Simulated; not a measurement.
# Ru2Ti2, r2SCAN: a self-consistent calculation at fixed positions

Program: an electronic-structure code (development build), plane waves with its own PAW datasets. The cell is strained, with displaced atoms. It was generated, and needn't be a real material.

## Input

Lengths are in Å, energies in eV and positions fractional. Keys for the starting density, mixing and convergence are left out.

```yaml
crystal:
  lattice:
    - [3.024642, 0.023052, -2.997558]
    - [0.000733, 3.058833, -0.022319]
    - [3.117605, -0.021586, 3.090522]
  atoms:
    - { symbol: Ru, position: [0.029734, 0.984583, 0.976821] }
    - { symbol: Ru, position: [0.50047, 0.003406, 0.497239] }
    - { symbol: Ti, position: [0.016579, 0.538951, 0.464588] }
    - { symbol: Ti, position: [0.461424, 0.438516, 0.976126] }
kpoints:
  mp_grid: { grid: [4, 6, 4], shift: [0.5, 0.5, 0.0] }
magnetization:
  spin_polarized: false
scf:
  occupations: { method: gaussian, width: 0.1289 }
  lower_state_search: "off"
hamiltonian:
  pseudopotentials: { kind: paw }
  xc: r2scan
basis:
  ecutwfc: 500
```

## Result

- Free energy: -16792.8502 eV per cell, -4198.2126 eV per atom (its zero depends on the PAW datasets)
- Energy extrapolated to zero smearing: -16792.8459 eV per cell
- Valence electrons: 56
- k-points at the start of the run: 48
- Spin: not polarised

Electrons near each atom are the smooth valence density's integral over a sphere (radii in Å: Ru 1.40, Ti 1.40). The spheres may overlap, only waves up to 11 Å⁻¹ are summed, and the values aren't ionic charges.

| Atom | Electrons |
|---|---|
| Ru 1 | 15.50 |
| Ru 2 | 15.41 |
| Ti 3 | 11.26 |
| Ti 4 | 11.43 |

Long-wave Fourier components of the smooth valence density, as the integral over the cell of the density times exp(-iG·r), in electrons:

| h k l | d, Å | Re | Im |
|---|---|---|---|
| 0 0 1 | 4.389 | -0.01 | 0.95 |
| 1 0 0 | 4.258 | -0.01 | -5.45 |
| 1 0 1 | 3.070 | 5.57 | -4.03 |
| 0 1 0 | 3.059 | 5.64 | -0.26 |
| 1 0 -1 | 3.043 | 4.78 | -1.74 |
| 0 1 -1 | 2.521 | -0.52 | -4.36 |
| 0 1 1 | 2.498 | 0.64 | -1.38 |
| 1 1 0 | 2.497 | -0.82 | 5.24 |
| 1 -1 0 | 2.471 | -0.28 | -4.10 |
| 0 0 2 | 2.195 | 22.9 | 6.02 |
| 1 1 -1 | 2.173 | 22.0 | -2.22 |
| 1 1 1 | 2.168 | 22.0 | 3.34 |
| 1 -1 1 | 2.166 | 23.1 | 1.23 |
| 1 -1 -1 | 2.142 | 22.3 | -4.59 |

This state isn't known to be the ground state.
